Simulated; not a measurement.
# Ni8Er2B2, PBE: a self-consistent calculation at fixed positions

Program: an electronic-structure code (development build), plane waves with its own PAW datasets. The cell is a known structure type with other elements put in, then strained and with its atoms displaced. It was generated, and needn't be a real material.

## Input

Lengths are in Å, energies in eV and positions fractional. Keys for the starting density, mixing and convergence are left out.

```yaml
crystal:
  lattice:
    - [5.004539, -0.002567, -0.003476]
    - [-2.504493, 4.328917, 0.007054]
    - [-0.004848, 0.00856, 6.959443]
  atoms:
    - { symbol: Ni, position: [0.343573, 0.675006, 0.985467] }
    - { symbol: Ni, position: [0.685258, 0.342, 0.99186] }
    - { symbol: Er, position: [0.964166, 0.99098, 0.99728] }
    - { symbol: Ni, position: [0.511529, 0.003767, 0.315708] }
    - { symbol: Ni, position: [0.509708, 0.503594, 0.282716] }
    - { symbol: Ni, position: [0.009545, 0.491264, 0.292598] }
    - { symbol: Ni, position: [0.964266, 0.489649, 0.709647] }
    - { symbol: Ni, position: [0.513304, 0.527929, 0.714028] }
    - { symbol: Ni, position: [0.501308, 0.001989, 0.732232] }
    - { symbol: B, position: [0.305227, 0.641434, 0.516997] }
    - { symbol: B, position: [0.671436, 0.348058, 0.478628] }
    - { symbol: Er, position: [0.011884, 0.006242, 0.522046] }
kpoints:
  mp_grid: { grid: [4, 4, 3], shift: [0.5, 0.5, 0.5] }
magnetization:
  spin_polarized: false
scf:
  occupations: { method: fermi_dirac }
  lower_state_search: "off"
hamiltonian:
  pseudopotentials: { kind: paw }
  xc: pbe
basis:
  ecutwfc: 420
```

## Result

- Free energy: -71205.7199 eV per cell, -5933.8100 eV per atom (its zero depends on the PAW datasets)
- Energy extrapolated to zero smearing: -71205.0440 eV per cell
- Valence electrons: 194
- k-points at the start of the run: 24
- Spin: not polarised

Electrons near each atom are the smooth valence density's integral over a sphere (radii in Å: Ni 1.38, Er 1.40, B 1.15). The spheres may overlap, only waves up to 11 Å⁻¹ are summed, and the values aren't ionic charges.

| Atom | Electrons |
|---|---|
| Ni 1 | 17.79 |
| Ni 2 | 17.79 |
| Er 3 | 20.07 |
| Ni 4 | 18.10 |
| Ni 5 | 18.02 |
| Ni 6 | 18.11 |
| Ni 7 | 18.22 |
| Ni 8 | 18.15 |
| Ni 9 | 18.02 |
| B 10 | 3.07 |
| B 11 | 3.25 |
| Er 12 | 20.08 |

Long-wave Fourier components of the smooth valence density, as its integral over the cell times exp(-iG·r), in electrons:

| h k l | d, Å | Re | Im |
|---|---|---|---|
| 0 0 1 | 6.959 | 4.19 | 6.76 |
| 1 -1 0 | 4.334 | -14.3 | 3.69 |
| 1 0 0 | 4.330 | -13.4 | 9.91 |
| 0 1 0 | 4.328 | -13.9 | 1.70 |
| 1 -1 -1 | 3.683 | -6.81 | 3.40 |
| 0 1 1 | 3.679 | -9.26 | 5.29 |
| 1 0 1 | 3.677 | -9.06 | 4.93 |
| 1 0 -1 | 3.677 | -3.88 | 4.65 |
| 1 -1 1 | 3.675 | -3.13 | 3.80 |
| 0 1 -1 | 3.671 | -3.13 | -0.56 |
| 0 0 2 | 3.480 | -12.3 | 7.74 |
| 1 -1 -2 | 2.717 | 34.3 | 14.3 |
| 0 1 2 | 2.715 | 37.1 | 1.84 |
| 1 0 2 | 2.713 | 36.9 | -11.9 |

This state isn't known to be the ground state.
